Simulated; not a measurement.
# Li2SnHg, HSE06 with spin-orbit coupling: a self-consistent calculation at fixed positions

Program: an electronic-structure code (development build), plane waves with its own PAW datasets. The cell is a known structure type with other elements put in, then strained and with its atoms displaced. It was generated, and needn't be a real material.

## Input

Lengths are in Å, energies in eV and positions fractional. Keys for the starting density, mixing and convergence are left out.

```yaml
crystal:
  lattice:
    - [0.173393, 3.584897, 3.599035]
    - [3.604941, 0.135536, 3.636892]
    - [3.57811, 3.595922, 0.162368]
  atoms:
    - { symbol: Li, position: [0.316539, 0.310925, 0.154709] }
    - { symbol: Li, position: [0.752137, 0.764881, 0.755651] }
    - { symbol: Sn, position: [0.996023, 0.025217, 0.970027] }
    - { symbol: Hg, position: [0.525935, 0.530697, 0.453495] }
kpoints:
  mp_grid: { grid: [3, 3, 3], shift: [0, 0, 0] }
magnetization:
  noncollinear: true
  spin_orbit: true
scf:
  occupations: { method: cold, width: 0.1119 }
hamiltonian:
  pseudopotentials: { kind: paw_fr }
  xc: hse06
basis:
  ecutwfc: 420
```

## Result

The hybrid ran on the mesh above. Its free energy and density were then corrected to a 5×5×5 mesh, by adding the change that a PBE run showed between the two meshes.

- Free energy: -20268.8691 eV per cell, -5067.2173 eV per atom (its zero depends on the PAW datasets)
- Valence electrons: 40
- k-points at the start of the run: 14
- Spin: spinor wavefunctions, with every site's spin moment under 0.01 μB

Electrons near each atom are the smooth valence density's integral over a sphere (radii in Å: Li 1.40, Sn 1.40, Hg 1.40). The spheres may overlap, only waves up to 11 Å⁻¹ are summed, and the values aren't ionic charges.

| Atom | Electrons |
|---|---|
| Li 1 | 2.62 |
| Li 2 | 2.58 |
| Sn 3 | 12.13 |
| Hg 4 | 18.51 |

Long-wave Fourier components of the smooth valence density, as its integral over the cell times exp(-iG·r), in electrons:

| h k l | d, Å | Re | Im |
|---|---|---|---|
| 1 1 1 | 4.247 | -5.09 | 1.54 |
| 0 1 0 | 4.036 | -5.61 | 1.48 |
| 0 0 1 | 3.996 | -3.31 | -2.11 |
| 1 0 0 | 3.978 | -5.79 | 2.89 |
| 1 1 0 | 3.531 | 19.0 | -4.48 |
| 1 0 1 | 3.519 | 19.0 | 3.52 |
| 0 1 1 | 3.498 | 19.2 | 1.50 |
| 1 2 1 | 2.558 | 20.2 | -4.75 |
| 2 1 1 | 2.535 | 20.1 | -3.07 |
| 1 1 2 | 2.532 | 20.2 | 4.42 |
| 0 1 -1 | 2.452 | 17.8 | -8.47 |
| 1 -1 0 | 2.433 | 19.8 | 1.57 |
| 1 0 -1 | 2.419 | 18.0 | -6.82 |
| 2 2 1 | 2.189 | -3.23 | 3.83 |

This state isn't known to be the ground state.
